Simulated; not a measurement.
# As4Ag2, PBE: a self-consistent calculation at fixed positions

Program: an electronic-structure code (development build), plane waves with its own PAW datasets. The cell is a known structure type with other elements put in, then strained and with its atoms displaced. It was generated, and needn't be a real material.

## Input

Lengths are in Å, energies in eV and positions fractional. Keys for the starting density, mixing and convergence are left out.

```yaml
crystal:
  lattice:
    - [-0.002526, 3.456038, 0.00747]
    - [4.761243, -1.731513, -0.047177]
    - [-0.799274, 1.713667, -6.914731]
  atoms:
    - { symbol: As, position: [0.086115, 0.222961, 0.996748] }
    - { symbol: As, position: [0.936035, 0.743896, 0.048621] }
    - { symbol: Ag, position: [0.744184, 0.39992, 0.730542] }
    - { symbol: Ag, position: [0.159343, 0.602354, 0.317388] }
    - { symbol: As, position: [0.565105, 0.804557, 0.612486] }
    - { symbol: As, position: [0.357242, 0.23155, 0.386522] }
kpoints:
  mp_grid: { grid: [6, 4, 3], shift: [0.5, 0.0, 0.5] }
magnetization:
  spin_polarized: false
scf:
  occupations: { method: fermi_dirac }
  lower_state_search: "off"
hamiltonian:
  pseudopotentials: { kind: paw }
  xc: pbe
basis:
  ecutwfc: 420
```

## Result

- Free energy: -34602.7870 eV per cell, -5767.1312 eV per atom (its zero depends on the PAW datasets)
- Energy extrapolated to zero smearing: -34602.7381 eV per cell
- Valence electrons: 98
- k-points at the start of the run: 36
- Spin: not polarised

Electrons near each atom are the smooth valence density's integral over a sphere (radii in Å: As 1.40, Ag 1.40). The spheres may overlap, only waves up to 11 Å⁻¹ are summed, and the values aren't ionic charges.

| Atom | Electrons |
|---|---|
| As 1 | 13.99 |
| As 2 | 14.04 |
| Ag 3 | 18.12 |
| Ag 4 | 18.32 |
| As 5 | 13.82 |
| As 6 | 13.92 |

Long-wave Fourier components of the smooth valence density, as its integral over the cell times exp(-iG·r), in electrons:

| h k l | d, Å | Re | Im |
|---|---|---|---|
| 0 0 1 | 6.925 | -3.28 | -2.48 |
| 0 1 0 | 4.734 | -18.3 | -0.28 |
| 0 1 -1 | 4.115 | -1.96 | -3.33 |
| 0 1 1 | 3.729 | 9.35 | -1.76 |
| 0 0 2 | 3.463 | 0.53 | 1.22 |
| 1 0 0 | 3.188 | 8.99 | -3.18 |
| 1 -1 1 | 3.186 | 10.6 | -5.63 |
| 1 -1 0 | 3.140 | -1.10 | -5.10 |
| 1 0 1 | 3.131 | -2.39 | -7.02 |
| 0 1 -2 | 2.947 | 0.78 | 7.45 |
| 1 0 -1 | 2.706 | 50.8 | 14.3 |
| 1 -1 2 | 2.698 | 28.2 | 4.69 |
| 0 1 2 | 2.664 | 33.4 | -5.87 |
| 1 -1 -1 | 2.617 | 8.67 | -2.48 |

This state isn't known to be the ground state.
